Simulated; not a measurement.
# Bi2O4HoBr, r2SCAN: a self-consistent calculation at fixed positions

Program: an electronic-structure code (development build), plane waves with its own PAW datasets. The cell is disordered. It was generated, and needn't be a real material.

## Input

Lengths are in Å, energies in eV and positions fractional. Keys for the starting density, mixing and convergence are left out.

```yaml
crystal:
  lattice:
    - [5.735616, 0.232181, 0.149861]
    - [0.754785, 6.076144, 0.382227]
    - [-0.066852, -0.673828, 4.048982]
  atoms:
    - { symbol: Bi, position: [0.46967, 0.948353, 0.885516] }
    - { symbol: Bi, position: [0.990301, 0.820753, 0.880924] }
    - { symbol: O, position: [0.276316, 0.821091, 0.382444] }
    - { symbol: O, position: [0.274893, 0.490954, 0.97278] }
    - { symbol: O, position: [0.745826, 0.89285, 0.388547] }
    - { symbol: O, position: [0.083054, 0.59116, 0.355471] }
    - { symbol: Ho, position: [0.578834, 0.349467, 0.451779] }
    - { symbol: Br, position: [0.107156, 0.175277, 0.311954] }
kpoints:
  mp_grid: { grid: [3, 3, 5], shift: [0.0, 0.5, 0.5] }
magnetization:
  spin_polarized: false
scf:
  occupations: { method: fermi_dirac }
  lower_state_search: standard
hamiltonian:
  pseudopotentials: { kind: paw }
  xc: r2scan
basis:
  ecutwfc: 500
```

## Result

- Free energy: -41207.6511 eV per cell, -5150.9564 eV per atom (its zero depends on the PAW datasets)
- Energy extrapolated to zero smearing: -41207.4001 eV per cell
- Valence electrons: 82
- k-points at the start of the run: 23
- Spin: not polarised

Electrons near each atom are the smooth valence density's integral over a sphere (radii in Å: Bi 1.40, O 0.95, Ho 1.40, Br 1.40). The spheres may overlap, only waves up to 11 Å⁻¹ are summed, and the values aren't ionic charges.

| Atom | Electrons |
|---|---|
| Bi 1 | 12.76 |
| Bi 2 | 12.66 |
| O 3 | 5.52 |
| O 4 | 5.46 |
| O 5 | 5.56 |
| O 6 | 5.40 |
| Ho 7 | 18.72 |
| Br 8 | 6.19 |

Long-wave Fourier components of the smooth valence density, as its integral over the cell times exp(-iG·r), in electrons:

| h k l | d, Å | Re | Im |
|---|---|---|---|
| 0 1 0 | 6.018 | 5.41 | 6.64 |
| 1 0 0 | 5.663 | -8.56 | -4.66 |
| 1 1 0 | 4.514 | 7.54 | 18.5 |
| 0 0 1 | 4.082 | -7.55 | -5.04 |
| 1 -1 0 | 3.820 | -4.83 | -13.3 |
| 0 1 -1 | 3.556 | 17.5 | 5.67 |
| 1 0 1 | 3.344 | 8.32 | -11.2 |
| 1 0 -1 | 3.280 | 8.37 | -8.94 |
| 0 1 1 | 3.225 | 3.20 | 19.9 |
| 1 1 -1 | 3.127 | -12.9 | 3.78 |
| 0 2 0 | 3.009 | -0.32 | 25.8 |
| 1 1 1 | 2.938 | -13.4 | -5.51 |
| 1 -1 1 | 2.908 | 0.65 | 9.96 |
| 1 2 0 | 2.861 | -15.6 | -19.2 |

This state isn't known to be the ground state.
